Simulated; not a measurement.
# Al8Ta4, r2SCAN: a self-consistent calculation at fixed positions

Program: an electronic-structure code (development build), plane waves with its own PAW datasets. The cell is a known structure type with other elements put in, then strained and with its atoms displaced. It was generated, and needn't be a real material.

## Input

Lengths are in Å, energies in eV and positions fractional. Keys for the starting density, mixing and convergence are left out.

```yaml
crystal:
  lattice:
    - [5.157326, -0.001467, 0.093542]
    - [-2.579933, 4.350619, -0.152988]
    - [0.152776, -0.200315, 8.301838]
  atoms:
    - { symbol: Al, position: [0.012519, 0.007692, 0.00687] }
    - { symbol: Al, position: [0.002064, 0.992426, 0.50063] }
    - { symbol: Ta, position: [0.341786, 0.664258, 0.068706] }
    - { symbol: Ta, position: [0.653575, 0.329305, 0.564189] }
    - { symbol: Ta, position: [0.332895, 0.67273, 0.439443] }
    - { symbol: Ta, position: [0.654676, 0.307082, 0.929878] }
    - { symbol: Al, position: [0.814949, 0.663837, 0.263166] }
    - { symbol: Al, position: [0.181391, 0.839815, 0.762872] }
    - { symbol: Al, position: [0.359444, 0.201803, 0.254922] }
    - { symbol: Al, position: [0.172362, 0.333937, 0.754619] }
    - { symbol: Al, position: [0.818688, 0.168208, 0.253311] }
    - { symbol: Al, position: [0.666349, 0.819325, 0.757861] }
kpoints:
  mp_grid: { grid: [4, 4, 2], shift: [0.5, 0.0, 0.0] }
magnetization:
  spin_polarized: false
scf:
  occupations: { method: gaussian, width: 0.2058 }
  lower_state_search: "off"
hamiltonian:
  pseudopotentials: { kind: paw }
  xc: r2scan
basis:
  ecutwfc: 500
```

## Result

- Free energy: -44103.0064 eV per cell, -3675.2505 eV per atom (its zero depends on the PAW datasets)
- Energy extrapolated to zero smearing: -44102.9387 eV per cell
- Valence electrons: 76
- k-points at the start of the run: 16
- Spin: not polarised

Electrons near each atom are the smooth valence density's integral over a sphere (radii in Å: Al 1.40, Ta 1.40). The spheres may overlap, only waves up to 11 Å⁻¹ are summed, and the values aren't ionic charges.

| Atom | Electrons |
|---|---|
| Al 1 | 2.55 |
| Al 2 | 2.55 |
| Ta 3 | 11.11 |
| Ta 4 | 11.14 |
| Ta 5 | 11.13 |
| Ta 6 | 11.14 |
| Al 7 | 2.65 |
| Al 8 | 2.60 |
| Al 9 | 2.63 |
| Al 10 | 2.60 |
| Al 11 | 2.58 |
| Al 12 | 2.59 |

Long-wave Fourier components of the smooth valence density, as its integral over the cell times exp(-iG·r), in electrons:

| h k l | d, Å | Re | Im |
|---|---|---|---|
| 0 0 1 | 8.290 | -0.36 | 0.25 |
| 1 0 0 | 4.435 | -16.6 | -0.49 |
| 1 -1 0 | 4.432 | -14.1 | 0.15 |
| 0 1 0 | 4.346 | -12.8 | -0.80 |
| 0 0 2 | 4.145 | 18.9 | 0.51 |
| 1 -1 1 | 4.003 | 9.88 | 0.76 |
| 0 1 -1 | 3.928 | -9.19 | -1.37 |
| 1 0 1 | 3.922 | -9.34 | -0.17 |
| 1 0 -1 | 3.900 | 8.97 | 0.29 |
| 1 -1 -1 | 3.821 | -9.90 | 1.45 |
| 0 1 1 | 3.775 | 10.7 | -0.11 |
| 1 -1 2 | 3.116 | -8.01 | -0.72 |
| 0 1 -2 | 3.075 | -8.23 | -0.91 |
| 1 0 2 | 3.038 | -9.54 | -0.36 |

This state isn't known to be the ground state.
